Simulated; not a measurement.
# AgO2In, r2SCAN: a self-consistent calculation at fixed positions

Program: an electronic-structure code (development build), plane waves with its own PAW datasets. The cell is disordered. It was generated, and needn't be a real material.

## Input

Lengths are in Å, energies in eV and positions fractional. Keys for the starting density, mixing and convergence are left out.

```yaml
crystal:
  lattice:
    - [4.287971, 0.292536, -0.670441]
    - [-0.375703, 3.673837, 0.005916]
    - [0.041015, 0.660263, 4.009646]
  atoms:
    - { symbol: Ag, position: [0.585886, 0.843082, 0.289974] }
    - { symbol: O, position: [0.215259, 0.346026, 0.297734] }
    - { symbol: O, position: [0.530414, 0.425605, 0.871537] }
    - { symbol: In, position: [0.035059, 0.076484, 0.812404] }
kpoints:
  mp_grid: { grid: [4, 5, 5], shift: [0.0, 0.5, 0.5] }
magnetization:
  spin_polarized: false
scf:
  occupations: { method: fermi_dirac }
  lower_state_search: "off"
hamiltonian:
  pseudopotentials: { kind: paw }
  xc: r2scan
basis:
  ecutwfc: 500
```

## Result

- Free energy: -14348.0274 eV per cell, -3587.0068 eV per atom (its zero depends on the PAW datasets)
- Energy extrapolated to zero smearing: -14347.9997 eV per cell
- Valence electrons: 44
- k-points at the start of the run: 51
- Spin: not polarised

Electrons near each atom are the smooth valence density's integral over a sphere (radii in Å: Ag 1.40, O 0.95, In 1.40). The spheres may overlap, only waves up to 11 Å⁻¹ are summed, and the values aren't ionic charges.

| Atom | Electrons |
|---|---|
| Ag 1 | 17.87 |
| O 2 | 5.44 |
| O 3 | 5.42 |
| In 4 | 11.13 |

Long-wave Fourier components of the smooth valence density, as the integral over the cell of the density times exp(-iG·r), in electrons:

| h k l | d, Å | Re | Im |
|---|---|---|---|
| 1 0 0 | 4.312 | -7.89 | 1.73 |
| 0 0 1 | 3.977 | 1.80 | -7.16 |
| 0 1 0 | 3.644 | 8.29 | 1.49 |
| 1 0 -1 | 3.129 | -0.86 | -13.8 |
| 0 1 1 | 2.929 | 9.93 | -5.24 |
| 1 -1 0 | 2.801 | 12.5 | 14.3 |
| 1 1 0 | 2.766 | -5.28 | -6.89 |
| 1 0 1 | 2.754 | 4.84 | 11.9 |
| 1 -1 -1 | 2.549 | -9.82 | -10.6 |
| 0 1 -1 | 2.496 | -10.8 | -2.58 |
| 1 1 1 | 2.314 | 7.04 | 18.4 |
| 1 1 -1 | 2.230 | 7.19 | -17.9 |
| 2 0 0 | 2.156 | 9.23 | -13.1 |
| 1 -1 1 | 2.096 | 14.1 | 1.09 |

This state isn't known to be the ground state.
